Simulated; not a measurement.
# Hg2Tm2Cs2Se6, PBE: a self-consistent calculation at fixed positions

Program: an electronic-structure code (development build), plane waves with its own PAW datasets. The cell is a known structure type with other elements put in, then strained and with its atoms displaced. It was generated, and needn't be a real material.

## Input

Lengths are in Å, energies in eV and positions fractional. Keys for the starting density, mixing and convergence are left out.

```yaml
crystal:
  lattice:
    - [4.414797, -0.000953, -0.030569]
    - [2.209117, -7.689435, -0.040439]
    - [0.079129, -0.036111, -10.568268]
  atoms:
    - { symbol: Hg, position: [0.446891, 0.093409, 0.754303] }
    - { symbol: Hg, position: [0.559223, 0.911551, 0.250236] }
    - { symbol: Tm, position: [0.018923, 0.007112, 0.994573] }
    - { symbol: Tm, position: [0.006695, 0.987534, 0.50772] }
    - { symbol: Cs, position: [0.751152, 0.507365, 0.765007] }
    - { symbol: Cs, position: [0.268122, 0.478594, 0.254483] }
    - { symbol: Se, position: [0.374714, 0.242779, 0.951462] }
    - { symbol: Se, position: [0.618027, 0.751597, 0.45176] }
    - { symbol: Se, position: [0.614978, 0.742332, 0.059792] }
    - { symbol: Se, position: [0.361074, 0.252171, 0.549616] }
    - { symbol: Se, position: [0.090439, 0.888012, 0.746052] }
    - { symbol: Se, position: [0.97187, 0.121448, 0.243881] }
kpoints:
  mp_grid: { grid: [4, 3, 2], shift: [0.5, 0.0, 0.5] }
magnetization:
  spin_polarized: false
scf:
  occupations: { method: fermi_dirac }
  lower_state_search: "off"
hamiltonian:
  pseudopotentials: { kind: paw }
  xc: pbe
basis:
  ecutwfc: 420
```

## Result

- Free energy: -97617.7209 eV per cell, -8134.8101 eV per atom (its zero depends on the PAW datasets)
- Energy extrapolated to zero smearing: -97617.2703 eV per cell
- Valence electrons: 200
- k-points at the start of the run: 12
- Spin: not polarised

Electrons near each atom are the smooth valence density's integral over a sphere (radii in Å: Hg 1.40, Tm 1.40, Cs 1.40, Se 1.40). The spheres may overlap, only waves up to 11 Å⁻¹ are summed, and the values aren't ionic charges.

| Atom | Electrons |
|---|---|
| Hg 1 | 18.82 |
| Hg 2 | 18.78 |
| Tm 3 | 20.81 |
| Tm 4 | 20.82 |
| Cs 5 | 6.70 |
| Cs 6 | 6.71 |
| Se 7 | 15.17 |
| Se 8 | 15.09 |
| Se 9 | 15.09 |
| Se 10 | 15.06 |
| Se 11 | 15.17 |
| Se 12 | 15.06 |

Long-wave Fourier components of the smooth valence density, as its integral over the cell times exp(-iG·r), in electrons:

| h k l | d, Å | Re | Im |
|---|---|---|---|
| 0 0 1 | 10.567 | 0.89 | 0.86 |
| 0 1 0 | 7.689 | 80.9 | -1.08 |
| 0 1 1 | 6.237 | 17.1 | -1.41 |
| 0 1 -1 | 6.198 | -16.7 | -6.00 |
| 0 0 2 | 5.284 | 10.4 | -1.67 |
| 0 1 2 | 4.368 | 2.91 | -0.30 |
| 0 1 -2 | 4.341 | -0.49 | 2.31 |
| 1 1 0 | 4.244 | -6.84 | -9.18 |
| 1 0 0 | 4.243 | -6.10 | -8.91 |
| 1 1 1 | 3.959 | -16.9 | -1.17 |
| 1 0 1 | 3.954 | 20.8 | 0.74 |
| 1 0 -1 | 3.921 | -22.6 | -1.55 |
| 1 1 -1 | 3.917 | 18.0 | -7.72 |
| 0 2 0 | 3.844 | 8.75 | -0.32 |

This state isn't known to be the ground state.
